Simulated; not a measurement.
# SeLu, a composed functional: a self-consistent calculation at fixed positions

Program: an electronic-structure code (development build), plane waves with its own PAW datasets. The cell is a known structure type with other elements put in, then strained and with its atoms displaced. It was generated, and needn't be a real material.

## Input

Lengths are in Å, energies in eV and positions fractional. Keys for the starting density, mixing and convergence are left out.

```yaml
crystal:
  lattice:
    - [-0.044608, 2.73813, 2.79854]
    - [2.906906, -0.061474, 2.815406]
    - [2.912043, 2.760133, -0.06661]
  atoms:
    - { symbol: Se, position: [0.495828, 0.527722, 0.481086] }
    - { symbol: Lu, position: [0.970586, 0.935969, 0.049975] }
kpoints:
  mp_grid: { grid: [6, 5, 5], shift: [0.0, 0.5, 0.5] }
magnetization:
  spin_polarized: false
scf:
  occupations: { method: fermi_dirac }
  lower_state_search: "off"
hamiltonian:
  pseudopotentials: { kind: paw }
  xc: { exchange: { slater: 0.28, rpbe: 0.72 }, correlation: vwn5 }
basis:
  ecutwfc: 420
```

## Result

- Free energy: -20214.4739 eV per cell, -10107.2370 eV per atom (its zero depends on the PAW datasets)
- Energy extrapolated to zero smearing: -20214.4534 eV per cell
- Valence electrons: 41
- k-points at the start of the run: 76
- Spin: not polarised

Electrons near each atom are the smooth valence density's integral over a sphere (radii in Å: Se 1.40, Lu 1.40). The spheres may overlap, only waves up to 11 Å⁻¹ are summed, and the values aren't ionic charges.

| Atom | Electrons |
|---|---|
| Se 1 | 15.33 |
| Lu 2 | 23.01 |

Long-wave Fourier components of the smooth valence density, as its integral over the cell times exp(-iG·r), in electrons:

| h k l | d, Å | Re | Im |
|---|---|---|---|
| 0 0 1 | 3.326 | 5.71 | -7.05 |
| 0 1 0 | 3.319 | 5.24 | 9.19 |
| 1 0 0 | 3.289 | 6.18 | 3.03 |
| 1 1 1 | 3.222 | 5.77 | 5.19 |
| 0 1 1 | 2.931 | 27.7 | 0.91 |
| 1 1 0 | 2.839 | 24.2 | 7.68 |
| 1 0 1 | 2.779 | 26.5 | -0.63 |
| 1 0 -1 | 2.057 | 19.3 | 5.42 |
| 1 -1 0 | 2.031 | 20.2 | -1.17 |
| 1 2 1 | 2.022 | 17.6 | 6.34 |
| 0 1 -1 | 2.016 | 17.1 | 6.02 |
| 1 1 2 | 2.002 | 20.4 | 0.19 |
| 2 1 1 | 1.957 | 18.6 | 5.38 |
| 1 -1 -1 | 1.764 | 4.10 | 0.53 |

This state isn't known to be the ground state.
